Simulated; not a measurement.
# GaIn2, a composed functional: a self-consistent calculation at fixed positions

Program: an electronic-structure code (development build), plane waves with its own PAW datasets. The cell is a known structure type with other elements put in, then strained and with its atoms displaced. It was generated, and needn't be a real material.

## Input

Lengths are in Å, energies in eV and positions fractional. Keys for the starting density, mixing and convergence are left out.

```yaml
crystal:
  lattice:
    - [4.630004, -0.031395, 0.016524]
    - [-0.031395, 4.474941, -0.015331]
    - [0.010885, -0.010099, 2.975124]
  atoms:
    - { symbol: Ga, position: [0.023422, 0.992965, 0.985855] }
    - { symbol: In, position: [0.012733, 0.501658, 0.498396] }
    - { symbol: In, position: [0.500361, 0.988517, 0.498463] }
kpoints:
  mp_grid: { grid: [4, 4, 6], shift: [0.0, 0.5, 0.0] }
magnetization:
  spin_polarized: false
scf:
  occupations: { method: fermi_dirac, width: 0.0156 }
  lower_state_search: "off"
hamiltonian:
  pseudopotentials: { kind: paw }
  xc: { exchange: r2scan, correlation: pbe }
basis:
  ecutwfc: 500
```

## Result

- Free energy: -15011.3496 eV per cell, -5003.7832 eV per atom (its zero depends on the PAW datasets)
- Energy extrapolated to zero smearing: -15011.3490 eV per cell
- Valence electrons: 39
- k-points at the start of the run: 48
- Spin: not polarised

Electrons near each atom are the smooth valence density's integral over a sphere (radii in Å: Ga 1.40, In 1.40). The spheres may overlap, only waves up to 11 Å⁻¹ are summed, and the values aren't ionic charges.

| Atom | Electrons |
|---|---|
| Ga 1 | 12.37 |
| In 2 | 11.65 |
| In 3 | 11.58 |

Long-wave Fourier components of the smooth valence density, as its integral over the cell times exp(-iG·r), in electrons:

| h k l | d, Å | Re | Im |
|---|---|---|---|
| 1 0 0 | 4.630 | 10.7 | -2.38 |
| 0 1 0 | 4.474 | 10.8 | 1.29 |
| 1 -1 0 | 3.240 | -6.76 | -0.66 |
| 1 1 0 | 3.196 | -6.51 | -0.81 |
| 0 0 1 | 2.975 | -5.95 | 0.67 |
| 1 0 1 | 2.511 | 8.14 | 0.02 |
| 1 0 -1 | 2.495 | 7.90 | -1.41 |
| 0 1 -1 | 2.485 | 8.12 | -0.89 |
| 0 1 1 | 2.470 | 8.02 | 0.56 |
| 2 0 0 | 2.315 | 18.8 | -3.20 |
| 0 2 0 | 2.237 | 18.5 | 1.35 |
| 1 -1 1 | 2.202 | 18.2 | -1.44 |
| 1 -1 -1 | 2.181 | 17.7 | -2.93 |
| 1 1 1 | 2.178 | 18.0 | -0.11 |

This state isn't known to be the ground state.
